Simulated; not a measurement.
# Se4Cm2, PBE +U with spin-orbit coupling: a self-consistent calculation at fixed positions

Program: an electronic-structure code (development build), plane waves with its own PAW datasets. The cell matches entry 9008340 of the Crystallography Open Database, at 1.045 times its volume per atom.

## Input

Lengths are in Å, energies in eV and positions fractional. Keys for the starting density, mixing and convergence are left out.

```yaml
crystal:
  lattice:
    - [4.157022, 0.0, 0.0]
    - [0.0, 4.157022, 0.0]
    - [0.0, 0.0, 8.493681]
  atoms:
    - { symbol: Se, position: [0.0, 0.0, 0.0] }
    - { symbol: Se, position: [0.5, 0.5, 0.0] }
    - { symbol: Se, position: [0.5, 0.0, 0.63] }
    - { symbol: Se, position: [0.0, 0.5, 0.37] }
    - { symbol: Cm, position: [0.5, 0.0, 0.27], spin: 7, spin_axis: [0.0, 0.0, 1.0] }
    - { symbol: Cm, position: [0.0, 0.5, 0.73], spin: 7, spin_axis: [0.0, 0.0, 1.0] }
kpoints:
  mp_grid: { grid: [4, 4, 2], shift: [0.0, 0.0, 0.0] }
magnetization:
  noncollinear: true
  spin_orbit: true
scf:
  occupations: { method: fermi_dirac }
hamiltonian:
  pseudopotentials: { kind: paw_fr }
  xc: pbe
  hubbard:
    projectors: all-electron-ortho-atomic
    sites: [{ species: Cm, l: f, u_eff: 7.16 }]
basis:
  ecutwfc: 420
```

## Result

- Free energy: -54498.1809 eV per cell, -9083.0302 eV per atom (its zero depends on the PAW datasets)
- Energy extrapolated to zero smearing: -54498.1651 eV per cell
- Valence electrons: 100
- k-points at the start of the run: 12
- Spin: spinor wavefunctions
- Total spin moment of the cell: about (0.0, 0.0, 13.4) μB

Electrons near each atom are the smooth valence density's integral over a sphere (radii in Å: Se 1.40, Cm 1.40). The spheres may overlap, only waves up to 11 Å⁻¹ are summed, and the values aren't ionic charges. The spin moments are the program's own, under a smooth weight round each atom that overlaps its neighbours', so an atom can show some of a neighbour's spin and they needn't add up to the total.

| Atom | Electrons | Spin moment (x, y, z), μB |
|---|---|---|
| Se 1 | 14.94 | 0.00, 0.00, -0.03 |
| Se 2 | 14.94 | 0.00, 0.00, -0.03 |
| Se 3 | 15.09 | 0.00, 0.00, -0.05 |
| Se 4 | 15.09 | 0.00, 0.00, -0.05 |
| Cm 5 | 15.22 | 0.00, 0.00, 6.01 |
| Cm 6 | 15.22 | 0.00, 0.00, 6.01 |

Eigenvalues of the Hubbard occupation matrices (spin and orbital together):

- Cm 5 5f: 0.00 0.00 0.01 0.01 0.01 0.01 0.01 1.00 1.00 1.00 1.00 1.00 1.00 1.00
- Cm 6 5f: 0.00 0.00 0.01 0.01 0.01 0.01 0.01 1.00 1.00 1.00 1.00 1.00 1.00 1.00

Long-wave Fourier components of the smooth valence density, as its integral over the cell times exp(-iG·r), in electrons:

| h k l | d, Å | Re | Im |
|---|---|---|---|
| 0 0 1 | 8.494 | 5.38 | 0.00 |
| 0 0 2 | 4.247 | -0.04 | 0.00 |
| 0 1 1 | 3.734 | 0.00 | -4.75 |
| 0 1 -1 | 3.734 | 0.00 | 4.75 |
| 1 0 1 | 3.734 | 0.00 | 4.75 |
| 1 0 -1 | 3.734 | 0.00 | -4.75 |
| 0 1 2 | 2.971 | 0.00 | -17.0 |
| 0 1 -2 | 2.971 | 0.00 | 17.0 |
| 1 0 2 | 2.971 | 0.00 | 17.0 |
| 1 0 -2 | 2.971 | 0.00 | -17.0 |
| 1 1 0 | 2.939 | -18.7 | 0.00 |
| 1 -1 0 | 2.939 | -18.7 | 0.00 |
| 0 0 3 | 2.831 | 43.5 | 0.00 |
| 1 1 1 | 2.778 | 37.0 | 0.00 |

This state isn't known to be the ground state. An open f shell has many self-consistent states, and a run often ends in a higher one.
